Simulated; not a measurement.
# N2C3H6, PBE: a self-consistent calculation at fixed positions

Program: an electronic-structure code (development build), plane waves with its own PAW datasets. The system is an isolated atom, molecule or cluster in a periodic box.

## Input

Lengths are in Å, energies in eV and positions fractional. Keys for the starting density, mixing and convergence are left out.

```yaml
crystal:
  lattice:
    - [12.532263, 0.0, 0.0]
    - [0.0, 12.979723, 0.0]
    - [0.0, 0.0, 13.666232]
  atoms:
    - { symbol: "N", position: [0.495171391, 0.585340018, 0.362234084] }
    - { symbol: C, position: [0.49578878, 0.505969874, 0.453661287] }
    - { symbol: C, position: [0.434154573, 0.528560344, 0.534255672] }
    - { symbol: C, position: [0.567288066, 0.422217338, 0.455641986] }
    - { symbol: "N", position: [0.366042433, 0.546811367, 0.601694017] }
    - { symbol: H, position: [0.41959078, 0.573524285, 0.335669708] }
    - { symbol: H, position: [0.498979791, 0.646576423, 0.390720463] }
    - { symbol: H, position: [0.542641063, 0.353423577, 0.422531888] }
    - { symbol: H, position: [0.633957567, 0.435098158, 0.421617026] }
    - { symbol: H, position: [0.585981948, 0.398219984, 0.540824696] }
    - { symbol: H, position: [0.372369618, 0.504978055, 0.664330292] }
kpoints:
  mp_grid: { grid: [1, 1, 1], shift: [0.0, 0.0, 0.0] }
magnetization:
  spin_polarized: false
scf:
  occupations: { method: gaussian, width: 0.0337 }
  lower_state_search: "off"
hamiltonian:
  pseudopotentials: { kind: paw }
  xc: pbe
basis:
  ecutwfc: 420
```

## Result

- Free energy: -1612.6393 eV per cell, -146.6036 eV per atom (its zero depends on the PAW datasets)
- Energy extrapolated to zero smearing: -1612.6393 eV per cell
- Valence electrons: 28
- k-points at the start of the run: 1
- Spin: not polarised

Electrons near each atom are the smooth valence density's integral over a sphere (radii in Å: N 1.02, C 1.06, H 0.66). The spheres may overlap, only waves up to 11 Å⁻¹ are summed, and the values aren't ionic charges.

| Atom | Electrons |
|---|---|
| N 1 | 5.39 |
| C 2 | 4.60 |
| C 3 | 4.55 |
| C 4 | 4.84 |
| N 5 | 5.36 |
| H 6 | 0.95 |
| H 7 | 1.25 |
| H 8 | 0.94 |
| H 9 | 1.04 |
| H 10 | 0.73 |
| H 11 | 0.91 |

Long-wave Fourier components of the smooth valence density, as its integral over the cell times exp(-iG·r), in electrons:

| h k l | d, Å | Re | Im |
|---|---|---|---|
| 0 0 1 | 13.666 | -22.8 | -3.50 |
| 0 1 0 | 12.980 | -24.7 | 2.49 |
| 1 0 0 | 12.532 | -23.9 | -3.50 |
| 0 1 1 | 9.411 | 21.0 | 1.42 |
| 0 1 -1 | 9.411 | 19.4 | -3.53 |
| 1 0 1 | 9.237 | 22.9 | 6.74 |
| 1 0 -1 | 9.237 | 16.2 | -2.02 |
| 1 1 0 | 9.016 | 24.1 | 1.38 |
| 1 -1 0 | 9.016 | 18.0 | 5.79 |
| 1 1 1 | 7.526 | -24.1 | -4.73 |
| 1 1 -1 | 7.526 | -15.6 | 1.56 |
| 1 -1 1 | 7.526 | -16.6 | -6.95 |
| 1 -1 -1 | 7.526 | -12.7 | 0.12 |
| 0 0 2 | 6.833 | 11.1 | 4.39 |

This state isn't known to be the ground state.
